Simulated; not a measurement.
# Fe2B2O8, BLYP: a self-consistent calculation at fixed positions

Program: an electronic-structure code (development build), plane waves with its own PAW datasets. The cell is a known structure type with other elements put in, at an estimated volume. It was generated, and needn't be a real material.

## Input

Lengths are in Å, energies in eV and positions fractional. Keys for the starting density, mixing and convergence are left out.

```yaml
crystal:
  lattice:
    - [4.37496502, 0.0, 0.0]
    - [-0.68099317, 5.38704849, 0.0]
    - [-0.19858342, 0.10635711, 4.5323029]
  atoms:
    - { symbol: Fe, position: [0.5065, 0.6608, 0.2555] }
    - { symbol: Fe, position: [0.4935, 0.3392, 0.7445] }
    - { symbol: B, position: [0.9775, 0.1729, 0.2447] }
    - { symbol: B, position: [0.0225, 0.8271, 0.7553] }
    - { symbol: O, position: [0.2635, 0.3802, 0.4015] }
    - { symbol: O, position: [0.7365, 0.6198, 0.5985] }
    - { symbol: O, position: [0.2175, 0.909, 0.4465] }
    - { symbol: O, position: [0.7825, 0.091, 0.5535] }
    - { symbol: O, position: [0.7527, 0.3567, 0.0745] }
    - { symbol: O, position: [0.2473, 0.6433, 0.9255] }
    - { symbol: O, position: [0.7845, 0.8778, 0.0729] }
    - { symbol: O, position: [0.2155, 0.1222, 0.9271] }
kpoints:
  mp_grid: { grid: [4, 4, 4], shift: [0.0, 0.5, 0.0] }
magnetization:
  spin_polarized: false
scf:
  occupations: { method: fermi_dirac }
  lower_state_search: "off"
hamiltonian:
  pseudopotentials: { kind: paw }
  xc: blyp
basis:
  ecutwfc: 420
```

## Result

- Free energy: -13833.6185 eV per cell, -1152.8015 eV per atom (its zero depends on the PAW datasets)
- Energy extrapolated to zero smearing: -13833.4415 eV per cell
- Valence electrons: 86
- k-points at the start of the run: 32
- Spin: not polarised

Electrons near each atom are the smooth valence density's integral over a sphere (radii in Å: Fe 1.40, B 1.15, O 0.95). The spheres may overlap, only waves up to 11 Å⁻¹ are summed, and the values aren't ionic charges.

| Atom | Electrons |
|---|---|
| Fe 1 | 16.84 |
| Fe 2 | 16.84 |
| B 3 | 2.95 |
| B 4 | 2.95 |
| O 5 | 5.69 |
| O 6 | 5.69 |
| O 7 | 5.51 |
| O 8 | 5.51 |
| O 9 | 5.64 |
| O 10 | 5.64 |
| O 11 | 5.60 |
| O 12 | 5.60 |

Long-wave Fourier components of the smooth valence density, as its integral over the cell times exp(-iG·r), in electrons:

| h k l | d, Å | Re | Im |
|---|---|---|---|
| 0 1 0 | 5.386 | -10.6 | 0.00 |
| 0 0 1 | 4.532 | -0.49 | 0.00 |
| 1 0 0 | 4.337 | -19.2 | 0.00 |
| 1 -1 0 | 3.604 | 18.8 | 0.00 |
| 0 1 1 | 3.509 | 15.0 | 0.00 |
| 0 1 -1 | 3.428 | -16.1 | 0.00 |
| 1 0 -1 | 3.199 | 0.52 | 0.00 |
| 1 1 0 | 3.190 | 15.9 | 0.00 |
| 1 0 1 | 3.072 | 2.74 | 0.00 |
| 1 -1 -1 | 2.891 | -22.8 | 0.00 |
| 1 -1 1 | 2.755 | 17.4 | 0.00 |
| 0 2 0 | 2.693 | -7.85 | 0.00 |
| 1 1 -1 | 2.628 | 17.0 | 0.00 |
| 1 1 1 | 2.589 | -16.4 | 0.00 |

This state isn't known to be the ground state.
